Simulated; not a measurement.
# Cs2Cl6Au2, a composed functional: a self-consistent calculation at fixed positions

Program: an electronic-structure code (development build), plane waves with its own PAW datasets. The cell is strained, with displaced atoms. It was generated, and needn't be a real material.

## Input

Lengths are in Å, energies in eV and positions fractional. Keys for the starting density, mixing and convergence are left out.

```yaml
crystal:
  lattice:
    - [9.318124, -0.215708, 0.103415]
    - [-0.107854, 4.709208, 0.071004]
    - [0.051708, 0.071004, 4.836466]
  atoms:
    - { symbol: Cs, position: [0.258908, 0.489735, 0.523072] }
    - { symbol: Cs, position: [0.750246, 0.534104, 0.511829] }
    - { symbol: Cl, position: [0.226744, 0.996908, 0.001269] }
    - { symbol: Cl, position: [0.751975, 0.994347, 0.035739] }
    - { symbol: Cl, position: [0.007788, 0.481301, 0.024616] }
    - { symbol: Cl, position: [0.49709, 0.519735, 0.023428] }
    - { symbol: Cl, position: [0.997528, 0.9848, 0.511683] }
    - { symbol: Cl, position: [0.484631, 0.987942, 0.49922] }
    - { symbol: Au, position: [0.997794, 0.015827, 0.975774] }
    - { symbol: Au, position: [0.4971, 0.959274, 0.029518] }
kpoints:
  mp_grid: { grid: [2, 4, 4], shift: [0.5, 0.5, 0.0] }
magnetization:
  spin_polarized: false
scf:
  occupations: { method: fermi_dirac }
  lower_state_search: "off"
hamiltonian:
  pseudopotentials: { kind: paw }
  xc: { exchange: r2scan, correlation: pbesol }
basis:
  ecutwfc: 500
```

## Result

- Free energy: -44273.7058 eV per cell, -4427.3706 eV per atom (its zero depends on the PAW datasets)
- Energy extrapolated to zero smearing: -44273.6775 eV per cell
- Valence electrons: 98
- k-points at the start of the run: 16
- Spin: not polarised

Electrons near each atom are the smooth valence density's integral over a sphere (radii in Å: Cs 1.40, Cl 1.28, Au 1.40). The spheres may overlap, only waves up to 11 Å⁻¹ are summed, and the values aren't ionic charges.

| Atom | Electrons |
|---|---|
| Cs 1 | 6.76 |
| Cs 2 | 6.75 |
| Cl 3 | 6.55 |
| Cl 4 | 6.48 |
| Cl 5 | 6.48 |
| Cl 6 | 6.64 |
| Cl 7 | 6.47 |
| Cl 8 | 6.45 |
| Au 9 | 18.43 |
| Au 10 | 18.30 |

Long-wave Fourier components of the smooth valence density, as the integral over the cell of the density times exp(-iG·r), in electrons:

| h k l | d, Å | Re | Im |
|---|---|---|---|
| 1 0 0 | 9.309 | 0.62 | -0.98 |
| 0 0 1 | 4.834 | 29.6 | -1.76 |
| 0 1 0 | 4.704 | 29.7 | 4.41 |
| 2 0 0 | 4.654 | 30.1 | 1.07 |
| 1 0 1 | 4.331 | 2.39 | 5.14 |
| 1 -1 0 | 4.279 | 2.84 | 6.27 |
| 1 0 -1 | 4.250 | -0.22 | -5.28 |
| 1 1 0 | 4.122 | 0.10 | -6.09 |
| 0 1 1 | 3.424 | 24.8 | 0.34 |
| 2 0 1 | 3.392 | 24.5 | -3.09 |
| 2 -1 0 | 3.388 | 24.6 | -1.47 |
| 0 1 -1 | 3.321 | 22.7 | 1.52 |
| 2 0 -1 | 3.315 | 24.2 | -0.60 |
| 2 1 0 | 3.234 | 23.2 | 2.36 |

This state isn't known to be the ground state.
